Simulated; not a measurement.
# NLa2, revPBE0: a self-consistent calculation at fixed positions

Program: an electronic-structure code (development build), plane waves with its own PAW datasets. The system is an isolated atom, molecule or cluster in a periodic box.

## Input

Lengths are in Å, energies in eV and positions fractional. Keys for the starting density, mixing and convergence are left out.

```yaml
crystal:
  lattice:
    - [13.488318, 0.0, 0.0]
    - [0.0, 9.775834, 0.0]
    - [0.0, 0.0, 11.125808]
  atoms:
    - { symbol: "N", position: [0.502979655, 0.523228114, 0.431063334], spin: 0.3333 }
    - { symbol: La, position: [0.35815294, 0.500666328, 0.539222637], spin: 0.3333 }
    - { symbol: La, position: [0.64184706, 0.476771886, 0.568936666], spin: 0.3333 }
kpoints:
  mp_grid: { grid: [1, 1, 1], shift: [0, 0, 0] }
magnetization:
  spin_polarized: true
scf:
  occupations: { method: gaussian, width: 0.013 }
hamiltonian:
  pseudopotentials: { kind: paw }
  xc: revpbe0
basis:
  ecutwfc: 420
```

## Result

- Free energy: -12897.7629 eV per cell, -4299.2543 eV per atom (its zero depends on the PAW datasets)
- Valence electrons: 27
- k-points at the start of the run: 1
- Spin: collinear
- Total spin moment of the cell: about 1.0 μB

Electrons near each atom are the smooth valence density's integral over a sphere (radii in Å: N 1.02, La 1.40). The spheres may overlap, only waves up to 11 Å⁻¹ are summed, and the values aren't ionic charges. The spin moments are the program's own, from other spheres that don't overlap.

| Atom | Electrons | Spin moment, μB |
|---|---|---|
| N 1 | 4.57 | -0.05 |
| La 2 | 8.14 | 0.02 |
| La 3 | 8.08 | 0.04 |

Long-wave Fourier components of the smooth valence density, as its integral over the cell times exp(-iG·r), in electrons:

| h k l | d, Å | Re | Im |
|---|---|---|---|
| 1 0 0 | 13.488 | -18.2 | 0.09 |
| 0 0 1 | 11.126 | -23.2 | 4.28 |
| 0 1 0 | 9.776 | -24.0 | -0.55 |
| 1 0 1 | 8.583 | 14.4 | -1.36 |
| 1 0 -1 | 8.583 | 16.8 | 2.03 |
| 1 1 0 | 7.915 | 17.4 | 0.09 |
| 1 -1 0 | 7.915 | 15.4 | -0.04 |
| 0 1 1 | 7.344 | 21.6 | -3.15 |
| 0 1 -1 | 7.344 | 20.0 | 4.05 |
| 2 0 0 | 6.744 | 1.97 | -0.27 |
| 1 1 1 | 6.450 | -14.7 | 1.33 |
| 1 1 -1 | 6.450 | -15.5 | -2.14 |
| 1 -1 1 | 6.450 | -11.7 | 0.63 |
| 1 -1 -1 | 6.450 | -15.0 | -1.39 |

This state isn't known to be the ground state.
